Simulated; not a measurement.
# CoPF6, r2SCAN with spin-orbit coupling: a self-consistent calculation at fixed positions

Program: an electronic-structure code (development build), plane waves with its own PAW datasets. The cell is a known structure type with other elements put in, at an estimated volume. It was generated, and needn't be a real material.

## Input

Lengths are in Å, energies in eV and positions fractional. Keys for the starting density, mixing and convergence are left out.

```yaml
crystal:
  lattice:
    - [2.510096, 4.34761, 0.0]
    - [-2.510096, 4.34761, 0.0]
    - [-2.510096, 1.4492, 4.470299]
  atoms:
    - { symbol: Co, position: [0.5, 0.0, 0.5], spin: 3, spin_axis: [-0.47114, 0.27201, 0.83907] }
    - { symbol: P, position: [0.0, 0.0, 0.0] }
    - { symbol: F, position: [0.421, 0.56, 0.249] }
    - { symbol: F, position: [0.019, 0.172, 0.249] }
    - { symbol: F, position: [0.809, 0.77, 0.249] }
    - { symbol: F, position: [0.579, 0.44, 0.751] }
    - { symbol: F, position: [0.981, 0.828, 0.751] }
    - { symbol: F, position: [0.191, 0.23, 0.751] }
kpoints:
  mp_grid: { grid: [4, 5, 4], shift: [0.5, 0.5, 0.0] }
magnetization:
  noncollinear: true
  spin_orbit: true
scf:
  occupations: { method: gaussian, width: 0.1244 }
hamiltonian:
  pseudopotentials: { kind: paw_fr }
  xc: r2scan
basis:
  ecutwfc: 500
```

## Result

- Free energy: -10744.7383 eV per cell, -1343.0923 eV per atom (its zero depends on the PAW datasets)
- Energy extrapolated to zero smearing: -10744.7365 eV per cell
- Valence electrons: 64
- k-points at the start of the run: 40
- Spin: spinor wavefunctions
- Total spin moment of the cell: about (-0.9, 0.6, 1.7) μB

Electrons near each atom are the smooth valence density's integral over a sphere (radii in Å: Co 1.39, P 1.39, F 0.96). The spheres may overlap, only waves up to 11 Å⁻¹ are summed, and the values aren't ionic charges. The spin moments are the program's own, under a smooth weight round each atom that overlaps its neighbours', so an atom can show some of a neighbour's spin and they needn't add up to the total.

| Atom | Electrons | Spin moment (x, y, z), μB |
|---|---|---|
| Co 1 | 15.51 | -1.25, 0.72, 2.22 |
| P 2 | 5.10 | 0.14, -0.08, -0.24 |
| F 3 | 6.67 | 0.03, -0.02, -0.06 |
| F 4 | 6.67 | 0.03, -0.02, -0.06 |
| F 5 | 6.67 | 0.03, -0.02, -0.06 |
| F 6 | 6.67 | 0.03, -0.02, -0.06 |
| F 7 | 6.67 | 0.03, -0.02, -0.06 |
| F 8 | 6.67 | 0.03, -0.02, -0.06 |

Long-wave Fourier components of the smooth valence density, as its integral over the cell times exp(-iG·r), in electrons:

| h k l | d, Å | Re | Im |
|---|---|---|---|
| 0 0 1 | 4.470 | -11.3 | 0.00 |
| 0 1 1 | 4.136 | -5.58 | 0.00 |
| 1 0 0 | 4.136 | -5.58 | 0.00 |
| 1 1 0 | 4.136 | -5.58 | 0.00 |
| 0 1 0 | 3.648 | 11.3 | 0.00 |
| 1 0 -1 | 3.648 | 11.3 | 0.00 |
| 1 1 1 | 3.648 | 11.3 | 0.00 |
| 1 1 -1 | 2.655 | 16.1 | 0.00 |
| 0 1 2 | 2.655 | 16.1 | 0.00 |
| 1 0 1 | 2.655 | 16.1 | 0.00 |
| 1 -1 -1 | 2.510 | -0.86 | 0.00 |
| 1 2 1 | 2.510 | -0.86 | 0.00 |
| 2 1 0 | 2.510 | -0.86 | 0.00 |
| 0 1 -1 | 2.283 | -14.5 | 0.00 |

This state isn't known to be the ground state.
